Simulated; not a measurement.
# O8Mo2Hg2, PBE: a self-consistent calculation at fixed positions

Program: an electronic-structure code (development build), plane waves with its own PAW datasets. The cell matches entry 2107005 of the Crystallography Open Database, at 0.989 times its volume per atom.

## Input

Lengths are in Å, energies in eV and positions fractional. Keys for the starting density, mixing and convergence are left out.

```yaml
crystal:
  lattice:
    - [0.0, 6.033603, 0.0]
    - [5.621066, -3.016801, 0.0]
    - [1.946318, 0.0, -4.752695]
  atoms:
    - { symbol: O, position: [0.1888, 0.1964, 0.968] }
    - { symbol: O, position: [0.9924, 0.8036, 0.532] }
    - { symbol: O, position: [0.8112, 0.8036, 0.032] }
    - { symbol: O, position: [0.0076, 0.1964, 0.468] }
    - { symbol: O, position: [0.4782, 0.2282, 0.5312] }
    - { symbol: O, position: [0.25, 0.7718, 0.9688] }
    - { symbol: O, position: [0.5218, 0.7718, 0.4688] }
    - { symbol: O, position: [0.75, 0.2282, 0.0312] }
    - { symbol: Mo, position: [0.18801, 1.0, 0.75] }
    - { symbol: Mo, position: [0.81199, 0.0, 0.25] }
    - { symbol: Hg, position: [0.5, 0.5, 0.0] }
    - { symbol: Hg, position: [0.0, 0.5, 0.5] }
kpoints:
  mp_grid: { grid: [4, 4, 4], shift: [0.0, 0.5, 0.0] }
magnetization:
  spin_polarized: false
scf:
  occupations: { method: fermi_dirac }
  lower_state_search: "off"
hamiltonian:
  pseudopotentials: { kind: paw }
  xc: pbe
basis:
  ecutwfc: 420
```

## Result

- Free energy: -42075.6870 eV per cell, -3506.3072 eV per atom (its zero depends on the PAW datasets)
- Energy extrapolated to zero smearing: -42075.6870 eV per cell
- Valence electrons: 116
- k-points at the start of the run: 22
- Spin: not polarised

Electrons near each atom are the smooth valence density's integral over a sphere (radii in Å: O 0.95, Mo 1.40, Hg 1.40). The spheres may overlap, only waves up to 11 Å⁻¹ are summed, and the values aren't ionic charges.

| Atom | Electrons |
|---|---|
| O 1 | 5.75 |
| O 2 | 5.75 |
| O 3 | 5.75 |
| O 4 | 5.75 |
| O 5 | 5.73 |
| O 6 | 5.73 |
| O 7 | 5.73 |
| O 8 | 5.73 |
| Mo 9 | 14.16 |
| Mo 10 | 14.16 |
| Hg 11 | 18.64 |
| Hg 12 | 18.64 |

Long-wave Fourier components of the smooth valence density, as its integral over the cell times exp(-iG·r), in electrons:

| h k l | d, Å | Re | Im |
|---|---|---|---|
| 1 0 0 | 5.219 | 12.4 | 0.00 |
| 1 -1 0 | 5.219 | 12.4 | 0.00 |
| 0 1 0 | 5.202 | -1.34 | 0.00 |
| 1 -1 -1 | 3.903 | 4.69 | 0.00 |
| 1 0 1 | 3.903 | -4.69 | 0.00 |
| 1 -1 1 | 3.222 | 41.4 | 0.00 |
| 1 0 -1 | 3.222 | -41.4 | 0.00 |
| 1 1 1 | 3.030 | 39.2 | 0.00 |
| 1 -2 -1 | 3.030 | -39.2 | 0.00 |
| 2 -1 0 | 3.017 | -30.8 | 0.00 |
| 1 -2 0 | 3.007 | 7.90 | 0.00 |
| 1 1 0 | 3.007 | 7.90 | 0.00 |
| 2 0 0 | 2.610 | 14.7 | 0.00 |
| 2 -2 0 | 2.610 | 14.7 | 0.00 |

This state isn't known to be the ground state.
